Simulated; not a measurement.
# Sr2C12Ge2Te2, PBE: a self-consistent calculation at fixed positions

Program: an electronic-structure code (development build), plane waves with its own PAW datasets. The cell is a slab in vacuum. It was generated, and needn't be a real material.

## Input

Lengths are in Å, energies in eV and positions fractional. Keys for the starting density, mixing and convergence are left out.

```yaml
crystal:
  lattice:
    - [7.045486, 0.0, 0.0]
    - [-1.665913, 4.597136, 0.0]
    - [0.0, 0.0, 22.48618368]
  atoms:
    - { symbol: Sr, position: [0.684623, 0.197137, 0.46585546] }
    - { symbol: Sr, position: [0.290943, 0.526641, 0.61150754] }
    - { symbol: C, position: [0.043334, 0.627797, 0.45644927] }
    - { symbol: C, position: [0.623197, 0.888549, 0.60119641] }
    - { symbol: C, position: [0.131517, 0.11892, 0.41956696] }
    - { symbol: C, position: [0.742296, 0.448439, 0.56699116] }
    - { symbol: C, position: [0.27787, 0.636035, 0.36408065] }
    - { symbol: C, position: [0.868202, 0.946767, 0.51162792] }
    - { symbol: C, position: [0.652893, 0.02116, 0.36204517] }
    - { symbol: C, position: [0.258102, 0.306575, 0.5094784] }
    - { symbol: C, position: [0.356582, 0.87012, 0.47328443] }
    - { symbol: C, position: [0.962593, 0.166964, 0.62413391] }
    - { symbol: C, position: [0.519033, 0.517661, 0.41923141] }
    - { symbol: C, position: [0.111173, 0.830739, 0.56350845] }
    - { symbol: Ge, position: [0.126773, 0.939562, 0.49101058] }
    - { symbol: Ge, position: [0.724804, 0.25304, 0.63795483] }
    - { symbol: Te, position: [0.261272, 0.494262, 0.43967973] }
    - { symbol: Te, position: [0.866382, 0.810146, 0.58775043] }
kpoints:
  mp_grid: { grid: [3, 4, 1], shift: [0.5, 0.5, 0.0] }
magnetization:
  spin_polarized: false
scf:
  occupations: { method: fermi_dirac }
hamiltonian:
  pseudopotentials: { kind: paw }
  xc: pbe
basis:
  ecutwfc: 420
efield:
  axis: 3
  dipole_correction: true
  amplitude: 0.055
```

## Result

- Free energy: -32577.6400 eV per cell, -1809.8689 eV per atom (its zero depends on the PAW datasets)
- Energy extrapolated to zero smearing: -32577.4171 eV per cell
- Valence electrons: 128
- k-points at the start of the run: 6
- Spin: not polarised

Electrons near each atom are the smooth valence density's integral over a sphere (radii in Å: Sr 1.40, C 1.06, Ge 1.40, Te 1.40). The spheres may overlap, only waves up to 11 Å⁻¹ are summed, and the values aren't ionic charges.

| Atom | Electrons |
|---|---|
| Sr 1 | 8.36 |
| Sr 2 | 8.22 |
| C 3 | 4.11 |
| C 4 | 3.90 |
| C 5 | 3.91 |
| C 6 | 4.12 |
| C 7 | 3.47 |
| C 8 | 3.95 |
| C 9 | 2.93 |
| C 10 | 4.10 |
| C 11 | 3.97 |
| C 12 | 3.98 |
| C 13 | 3.59 |
| C 14 | 4.27 |
| Ge 15 | 16.23 |
| Ge 16 | 13.94 |
| Te 17 | 16.55 |
| Te 18 | 16.35 |

Long-wave Fourier components of the smooth valence density, as its integral over the cell times exp(-iG·r), in electrons:

| h k l | d, Å | Re | Im |
|---|---|---|---|
| 0 0 1 | 22.486 | -109 | 13.6 |
| 0 0 2 | 11.243 | 63.2 | -17.1 |
| 0 0 3 | 7.495 | -14.9 | 7.14 |
| 1 0 0 | 6.624 | 13.1 | -3.18 |
| 1 0 1 | 6.354 | -32.0 | 13.4 |
| 1 0 -1 | 6.354 | 5.70 | 0.16 |
| 1 0 2 | 5.707 | 41.5 | -25.3 |
| 1 0 -2 | 5.707 | -15.8 | -4.08 |
| 0 0 4 | 5.622 | -14.2 | 10.8 |
| 1 0 3 | 4.963 | -37.5 | 31.0 |
| 1 0 -3 | 4.963 | 15.3 | 9.60 |
| 0 1 0 | 4.597 | 3.06 | 2.01 |
| 1 -1 0 | 4.577 | 0.96 | 6.38 |
| 0 1 1 | 4.504 | -0.99 | -0.75 |

This state isn't known to be the ground state.
